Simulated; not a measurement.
# Te2Nb2Na2, PBEsol: a self-consistent calculation at fixed positions

Program: an electronic-structure code (development build), plane waves with its own PAW datasets. The cell is a known structure type with other elements put in, at an estimated volume. It was generated, and needn't be a real material.

## Input

Lengths are in Å, energies in eV and positions fractional. Keys for the starting density, mixing and convergence are left out.

```yaml
crystal:
  lattice:
    - [4.55553432, 0.0, 0.0]
    - [-2.27776716, 3.94521026, 0.0]
    - [0.0, 0.0, 8.4617035]
  atoms:
    - { symbol: Te, position: [0.3333, 0.6667, 0.75] }
    - { symbol: Te, position: [0.6666, 0.3333, 0.25] }
    - { symbol: Nb, position: [0.3333, 0.6667, 0.25] }
    - { symbol: Nb, position: [0.6666, 0.3333, 0.75] }
    - { symbol: Na, position: [0.0, 0.0, 0.0] }
    - { symbol: Na, position: [0.0, 0.0, 0.5] }
kpoints:
  mp_grid: { grid: [5, 5, 2], shift: [0.0, 0.0, 0.0] }
magnetization:
  spin_polarized: false
scf:
  occupations: { method: fermi_dirac }
  lower_state_search: "off"
hamiltonian:
  pseudopotentials: { kind: paw }
  xc: pbesol
basis:
  ecutwfc: 420
```

## Result

- Free energy: -25742.3601 eV per cell, -4290.3934 eV per atom (its zero depends on the PAW datasets)
- Energy extrapolated to zero smearing: -25742.2155 eV per cell
- Valence electrons: 76
- k-points at the start of the run: 18
- Spin: not polarised

Electrons near each atom are the smooth valence density's integral over a sphere (radii in Å: Te 1.40, Nb 1.40, Na 1.40). The spheres may overlap, only waves up to 11 Å⁻¹ are summed, and the values aren't ionic charges.

| Atom | Electrons |
|---|---|
| Te 1 | 14.36 |
| Te 2 | 14.36 |
| Nb 3 | 11.43 |
| Nb 4 | 11.43 |
| Na 5 | 8.32 |
| Na 6 | 8.32 |

Long-wave Fourier components of the smooth valence density, as its integral over the cell times exp(-iG·r), in electrons:

| h k l | d, Å | Re | Im |
|---|---|---|---|
| 0 0 2 | 4.231 | -27.2 | 0.00 |
| 0 1 0 | 3.945 | -5.50 | 0.00 |
| 1 0 0 | 3.945 | -5.51 | -0.01 |
| 1 -1 0 | 3.945 | -5.51 | -0.01 |
| 0 1 1 | 3.576 | -4.69 | 0.00 |
| 0 1 -1 | 3.576 | 4.69 | 0.00 |
| 1 0 1 | 3.576 | 4.68 | 0.00 |
| 1 0 -1 | 3.576 | -4.68 | 0.00 |
| 1 -1 1 | 3.576 | -4.68 | 0.00 |
| 1 -1 -1 | 3.576 | 4.68 | 0.00 |
| 0 1 2 | 2.885 | 28.7 | 0.00 |
| 0 1 -2 | 2.885 | 28.7 | 0.00 |
| 1 0 2 | 2.885 | 28.7 | 0.00 |
| 1 0 -2 | 2.885 | 28.7 | 0.00 |

This state isn't known to be the ground state.
